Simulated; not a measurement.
# Mg, r2SCAN: a self-consistent calculation at fixed positions

Program: an electronic-structure code (development build), plane waves with its own PAW datasets. The system is an isolated atom, molecule or cluster in a periodic box.

## Input

Lengths are in Å, energies in eV and positions fractional. Keys for the starting density, mixing and convergence are left out.

```yaml
crystal:
  lattice:
    - [11.443813, 0.0, 0.0]
    - [0.0, 9.542209, 0.0]
    - [0.0, 0.0, 9.822554]
  atoms:
    - { symbol: Mg, position: [0.07603, 0.551776, 0.276549] }
kpoints:
  mp_grid: { grid: [1, 1, 1], shift: [0.0, 0.0, 0.0] }
magnetization:
  spin_polarized: false
scf:
  occupations: { method: fermi_dirac }
  lower_state_search: "off"
hamiltonian:
  pseudopotentials: { kind: paw }
  xc: r2scan
basis:
  ecutwfc: 500
```

## Result

- Free energy: -1924.7023 eV per cell, -1924.7023 eV per atom (its zero depends on the PAW datasets)
- Energy extrapolated to zero smearing: -1924.7023 eV per cell
- Valence electrons: 10
- k-points at the start of the run: 1
- Spin: not polarised

Electrons near each atom are the smooth valence density's integral over a sphere (radii in Å: Mg 1.40). The spheres may overlap, only waves up to 11 Å⁻¹ are summed, and the values aren't ionic charges.

| Atom | Electrons |
|---|---|
| Mg 1 | 8.68 |

Long-wave Fourier components of the smooth valence density, as its integral over the cell times exp(-iG·r), in electrons:

| h k l | d, Å | Re | Im |
|---|---|---|---|
| 1 0 0 | 11.444 | 8.54 | -4.42 |
| 0 0 1 | 9.823 | -1.58 | -9.36 |
| 0 1 0 | 9.542 | -8.97 | 3.02 |
| 1 0 1 | 7.454 | -5.51 | -7.33 |
| 1 0 -1 | 7.454 | 2.80 | 8.73 |
| 1 1 0 | 7.329 | -6.35 | 6.58 |
| 1 -1 0 | 7.329 | -9.04 | 1.39 |
| 0 1 1 | 6.844 | 4.27 | 7.97 |
| 0 1 -1 | 6.844 | -1.43 | -8.93 |
| 1 1 1 | 5.874 | 7.24 | 4.96 |
| 1 1 -1 | 5.874 | -5.21 | -7.06 |
| 1 -1 1 | 5.874 | 2.75 | 8.33 |
| 1 -1 -1 | 5.874 | 0.13 | -8.78 |
| 2 0 0 | 5.722 | 5.04 | -7.13 |

This state isn't known to be the ground state.
